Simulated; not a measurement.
# AsTi2I4, HSE06: a self-consistent calculation at fixed positions

Program: an electronic-structure code (development build), plane waves with its own PAW datasets. The cell is a known structure type with other elements put in, then strained and with its atoms displaced. It was generated, and needn't be a real material.

## Input

Lengths are in Å, energies in eV and positions fractional. Keys for the starting density, mixing and convergence are left out.

```yaml
crystal:
  lattice:
    - [6.034811, 0.006405, 0.016299]
    - [0.006405, 5.991058, -0.003853]
    - [0.016446, -0.003888, 6.075304]
  atoms:
    - { symbol: As, position: [0.987394, 0.008613, 0.000859] }
    - { symbol: Ti, position: [0.003552, 0.495862, 0.508447] }
    - { symbol: Ti, position: [0.482303, 0.02623, 0.571846] }
    - { symbol: I, position: [0.249764, 0.229362, 0.299319] }
    - { symbol: I, position: [0.27673, 0.740307, 0.720582] }
    - { symbol: I, position: [0.784716, 0.746799, 0.284724] }
    - { symbol: I, position: [0.768549, 0.272527, 0.722464] }
kpoints:
  mp_grid: { grid: [2, 2, 2], shift: [0, 0, 0] }
magnetization:
  spin_polarized: false
scf:
  occupations: { method: fermi_dirac }
hamiltonian:
  pseudopotentials: { kind: paw }
  xc: hse06
basis:
  ecutwfc: 420
```

## Result

The hybrid ran on the mesh above. Its free energy and density were then corrected to a 3×3×3 mesh, by adding the change that a PBE run showed between the two meshes.

- Free energy: -39920.5862 eV per cell, -5702.9409 eV per atom (its zero depends on the PAW datasets)
- Valence electrons: 107
- k-points at the start of the run: 8
- Spin: not polarised

Electrons near each atom are the smooth valence density's integral over a sphere (radii in Å: As 1.40, Ti 1.40, I 1.40). The spheres may overlap, only waves up to 11 Å⁻¹ are summed, and the values aren't ionic charges.

| Atom | Electrons |
|---|---|
| As 1 | 14.02 |
| Ti 2 | 11.40 |
| Ti 3 | 11.28 |
| I 4 | 15.29 |
| I 5 | 15.35 |
| I 6 | 15.25 |
| I 7 | 15.40 |

Long-wave Fourier components of the smooth valence density, as its integral over the cell times exp(-iG·r), in electrons:

| h k l | d, Å | Re | Im |
|---|---|---|---|
| 0 0 1 | 6.075 | -19.2 | 5.59 |
| 1 0 0 | 6.035 | 15.8 | -0.56 |
| 0 1 0 | 5.991 | 11.8 | -2.44 |
| 1 0 1 | 4.293 | 11.1 | -3.44 |
| 1 0 -1 | 4.270 | 10.3 | 10.3 |
| 0 1 -1 | 4.269 | 12.3 | 2.40 |
| 0 1 1 | 4.263 | 14.0 | 1.40 |
| 1 1 0 | 4.256 | -6.11 | -3.07 |
| 1 -1 0 | 4.247 | -5.88 | -2.56 |
| 1 1 1 | 3.491 | 32.9 | 40.1 |
| 1 -1 1 | 3.489 | 18.9 | -43.6 |
| 1 1 -1 | 3.481 | 23.6 | -38.7 |
| 1 -1 -1 | 3.473 | 29.4 | 51.0 |
| 0 0 2 | 3.038 | -14.4 | -3.73 |

This state isn't known to be the ground state.
